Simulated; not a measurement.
# Re2F12Li2, revPBE: a self-consistent calculation at fixed positions

Program: an electronic-structure code (development build), plane waves with its own PAW datasets. The cell is a known structure type with other elements put in, then strained and with its atoms displaced. It was generated, and needn't be a real material.

## Input

Lengths are in Å, energies in eV and positions fractional. Keys for the starting density, mixing and convergence are left out.

```yaml
crystal:
  lattice:
    - [4.79101, 0.070038, -0.039513]
    - [0.070038, 4.780703, -0.255578]
    - [-0.074228, -0.480121, 9.20233]
  atoms:
    - { symbol: Re, position: [0.998262, 0.492594, 0.769467] }
    - { symbol: Re, position: [0.502636, 0.003057, 0.229532] }
    - { symbol: F, position: [0.213869, 0.270252, 0.258694] }
    - { symbol: F, position: [0.274711, 0.776428, 0.742697] }
    - { symbol: F, position: [0.762279, 0.720826, 0.253782] }
    - { symbol: F, position: [0.710811, 0.229685, 0.750023] }
    - { symbol: F, position: [0.190544, 0.310125, 0.599082] }
    - { symbol: F, position: [0.316305, 0.810939, 0.401672] }
    - { symbol: F, position: [0.809804, 0.694683, 0.592851] }
    - { symbol: F, position: [0.686823, 0.185957, 0.398872] }
    - { symbol: F, position: [0.184822, 0.307097, 0.898577] }
    - { symbol: F, position: [0.303563, 0.80169, 0.104193] }
    - { symbol: F, position: [0.815265, 0.684873, 0.889815] }
    - { symbol: F, position: [0.676031, 0.186056, 0.103795] }
    - { symbol: Li, position: [0.994555, 0.505359, 0.412152] }
    - { symbol: Li, position: [0.505696, 0.995865, 0.587284] }
kpoints:
  mp_grid: { grid: [4, 4, 2], shift: [0.5, 0.5, 0.5] }
magnetization:
  spin_polarized: false
scf:
  occupations: { method: fermi_dirac, width: 0.0156 }
  lower_state_search: "off"
hamiltonian:
  pseudopotentials: { kind: paw }
  xc: revpbe
basis:
  ecutwfc: 420
```

## Result

- Free energy: -31883.9630 eV per cell, -1992.7477 eV per atom (its zero depends on the PAW datasets)
- Energy extrapolated to zero smearing: -31883.9419 eV per cell
- Valence electrons: 120
- k-points at the start of the run: 16
- Spin: not polarised

Electrons near each atom are the smooth valence density's integral over a sphere (radii in Å: Re 1.40, F 0.96, Li 1.40). The spheres may overlap, only waves up to 11 Å⁻¹ are summed, and the values aren't ionic charges.

| Atom | Electrons |
|---|---|
| Re 1 | 15.40 |
| Re 2 | 15.30 |
| F 3 | 6.78 |
| F 4 | 6.72 |
| F 5 | 6.78 |
| F 6 | 6.76 |
| F 7 | 6.75 |
| F 8 | 6.71 |
| F 9 | 6.72 |
| F 10 | 6.76 |
| F 11 | 6.79 |
| F 12 | 6.84 |
| F 13 | 6.96 |
| F 14 | 6.80 |
| Li 15 | 2.97 |
| Li 16 | 3.03 |

Long-wave Fourier components of the smooth valence density, as the integral over the cell of the density times exp(-iG·r), in electrons:

| h k l | d, Å | Re | Im |
|---|---|---|---|
| 0 0 1 | 9.163 | -2.93 | -0.11 |
| 1 0 0 | 4.789 | -0.92 | 0.11 |
| 0 1 0 | 4.760 | 0.05 | -0.47 |
| 0 0 2 | 4.581 | -29.6 | 0.52 |
| 0 1 -1 | 4.418 | -0.61 | 25.1 |
| 1 0 -1 | 4.269 | 0.01 | -25.9 |
| 1 0 1 | 4.220 | 0.34 | 25.2 |
| 0 1 1 | 4.053 | 0.03 | -25.8 |
| 0 1 -2 | 3.489 | -0.96 | 8.96 |
| 1 1 0 | 3.424 | -29.0 | -0.35 |
| 1 0 -2 | 3.334 | 1.12 | -9.04 |
| 1 -1 0 | 3.330 | -28.3 | -0.07 |
| 1 1 -1 | 3.301 | 1.82 | 1.42 |
| 1 0 2 | 3.288 | -0.10 | 7.70 |

This state isn't known to be the ground state.
